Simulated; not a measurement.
# F8Ba2Cu2, PBE: a self-consistent calculation at fixed positions

Program: an electronic-structure code (development build), plane waves with its own PAW datasets. The cell is disordered. It was generated, and needn't be a real material.

## Input

Lengths are in Å, energies in eV and positions fractional. Keys for the starting density, mixing and convergence are left out.

```yaml
crystal:
  lattice:
    - [6.218629, 0.764411, -0.217641]
    - [0.541924, 6.179953, 0.22643]
    - [0.516428, -0.869851, 5.161746]
  atoms:
    - { symbol: F, position: [0.893808, 0.852643, 0.054586] }
    - { symbol: F, position: [0.26947, 0.475094, 0.974461] }
    - { symbol: F, position: [0.895633, 0.210788, 0.194143] }
    - { symbol: F, position: [0.567715, 0.338785, 0.239614] }
    - { symbol: F, position: [0.718424, 0.69928, 0.695892] }
    - { symbol: F, position: [0.091712, 0.19786, 0.411923] }
    - { symbol: F, position: [0.303974, 0.267114, 0.566158] }
    - { symbol: F, position: [0.797621, 0.770936, 0.384086] }
    - { symbol: Ba, position: [0.712455, 0.260409, 0.721256] }
    - { symbol: Ba, position: [0.441542, 0.910456, 0.126666] }
    - { symbol: Cu, position: [0.115273, 0.54074, 0.373702] }
    - { symbol: Cu, position: [0.169586, 0.913436, 0.646093] }
kpoints:
  mp_grid: { grid: [3, 3, 4], shift: [0.5, 0.5, 0.0] }
magnetization:
  spin_polarized: false
scf:
  occupations: { method: fermi_dirac }
  lower_state_search: "off"
hamiltonian:
  pseudopotentials: { kind: paw }
  xc: pbe
basis:
  ecutwfc: 420
```

## Result

- Free energy: -31610.6134 eV per cell, -2634.2178 eV per atom (its zero depends on the PAW datasets)
- Energy extrapolated to zero smearing: -31610.4944 eV per cell
- Valence electrons: 114
- k-points at the start of the run: 19
- Spin: not polarised

Electrons near each atom are the smooth valence density's integral over a sphere (radii in Å: F 0.96, Ba 1.40, Cu 1.40). The spheres may overlap, only waves up to 11 Å⁻¹ are summed, and the values aren't ionic charges.

| Atom | Electrons |
|---|---|
| F 1 | 6.57 |
| F 2 | 6.61 |
| F 3 | 6.59 |
| F 4 | 6.63 |
| F 5 | 6.61 |
| F 6 | 6.65 |
| F 7 | 6.65 |
| F 8 | 6.58 |
| Ba 9 | 7.32 |
| Ba 10 | 7.31 |
| Cu 11 | 18.00 |
| Cu 12 | 18.05 |

Long-wave Fourier components of the smooth valence density, as the integral over the cell of the density times exp(-iG·r), in electrons:

| h k l | d, Å | Re | Im |
|---|---|---|---|
| 1 0 0 | 6.119 | 20.7 | -15.2 |
| 0 1 0 | 6.020 | -0.79 | 2.50 |
| 0 0 1 | 5.209 | -22.0 | -9.51 |
| 1 1 0 | 4.839 | -0.90 | 10.5 |
| 0 1 -1 | 4.225 | 10.1 | -14.2 |
| 1 0 1 | 4.111 | -10.2 | 8.00 |
| 1 -1 0 | 3.896 | 4.16 | -4.99 |
| 1 0 -1 | 3.836 | -18.8 | 21.0 |
| 0 1 1 | 3.704 | -5.98 | 14.4 |
| 1 1 -1 | 3.639 | -4.94 | -6.14 |
| 1 1 1 | 3.459 | 21.7 | 15.9 |
| 1 -1 1 | 3.335 | 17.7 | 19.5 |
| 2 0 0 | 3.059 | -17.4 | -18.8 |
| 0 2 0 | 3.010 | -5.30 | 14.8 |

This state isn't known to be the ground state.
